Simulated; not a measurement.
# Sr2MnO6W, a composed functional: a self-consistent calculation at fixed positions

Program: an electronic-structure code (development build), plane waves with its own PAW datasets. The cell is a known structure type with other elements put in, at an estimated volume. It was generated, and needn't be a real material.

## Input

Lengths are in Å, energies in eV and positions fractional. Keys for the starting density, mixing and convergence are left out.

```yaml
crystal:
  lattice:
    - [0.0, 5.38014436, 0.0]
    - [5.38014436, 0.0, 0.0]
    - [2.69007267, 2.69007267, -4.16988486]
  atoms:
    - { symbol: Sr, position: [0.75, 0.25, 0.5] }
    - { symbol: Sr, position: [0.25, 0.75, 0.5] }
    - { symbol: Mn, position: [0.0, 0.0, 0.0] }
    - { symbol: O, position: [0.276, 0.276, 0.448] }
    - { symbol: O, position: [0.724, 0.724, 0.552] }
    - { symbol: W, position: [0.5, 0.5, 0.0] }
    - { symbol: O, position: [0.213, 0.289, 0.0] }
    - { symbol: O, position: [0.289, 0.787, 0.0] }
    - { symbol: O, position: [0.787, 0.711, 0.0] }
    - { symbol: O, position: [0.711, 0.213, 0.0] }
kpoints:
  mp_grid: { grid: [4, 4, 4], shift: [0.0, 0.0, 0.5] }
magnetization:
  spin_polarized: false
scf:
  occupations: { method: fermi_dirac }
  lower_state_search: "off"
hamiltonian:
  pseudopotentials: { kind: paw }
  xc: { exchange: b88, correlation: lda }
basis:
  ecutwfc: 420
```

## Result

- Free energy: -25108.4602 eV per cell, -2510.8460 eV per atom (its zero depends on the PAW datasets)
- Energy extrapolated to zero smearing: -25108.3755 eV per cell
- Valence electrons: 85
- k-points at the start of the run: 12
- Spin: not polarised

Electrons near each atom are the smooth valence density's integral over a sphere (radii in Å: Sr 1.40, Mn 1.40, O 0.95, W 1.40). The spheres may overlap, only waves up to 11 Å⁻¹ are summed, and the values aren't ionic charges.

| Atom | Electrons |
|---|---|
| Sr 1 | 8.07 |
| Sr 2 | 8.07 |
| Mn 3 | 15.17 |
| O 4 | 5.82 |
| O 5 | 5.82 |
| W 6 | 13.81 |
| O 7 | 5.83 |
| O 8 | 5.83 |
| O 9 | 5.83 |
| O 10 | 5.83 |

Long-wave Fourier components of the smooth valence density, as the integral over the cell of the density times exp(-iG·r), in electrons:

| h k l | d, Å | Re | Im |
|---|---|---|---|
| 0 1 0 | 4.521 | 0.56 | 0.00 |
| 1 0 0 | 4.521 | 0.56 | 0.00 |
| 0 1 1 | 4.521 | 0.56 | 0.00 |
| 1 0 1 | 4.521 | 0.56 | 0.00 |
| 0 0 1 | 4.170 | 20.0 | 0.00 |
| 1 1 1 | 3.804 | 17.8 | 0.00 |
| 1 -1 0 | 3.804 | 17.8 | 0.00 |
| 1 1 0 | 2.810 | 15.9 | 0.00 |
| 1 -1 -1 | 2.810 | 15.9 | 0.00 |
| 1 -1 1 | 2.810 | 15.9 | 0.00 |
| 1 1 2 | 2.810 | 15.9 | 0.00 |
| 0 2 1 | 2.690 | 17.6 | 0.00 |
| 2 0 1 | 2.690 | 17.6 | 0.00 |
| 1 0 -1 | 2.470 | 7.10 | 0.00 |

This state isn't known to be the ground state. Spin polarisation was switched off, and a magnetic state may lie much lower.
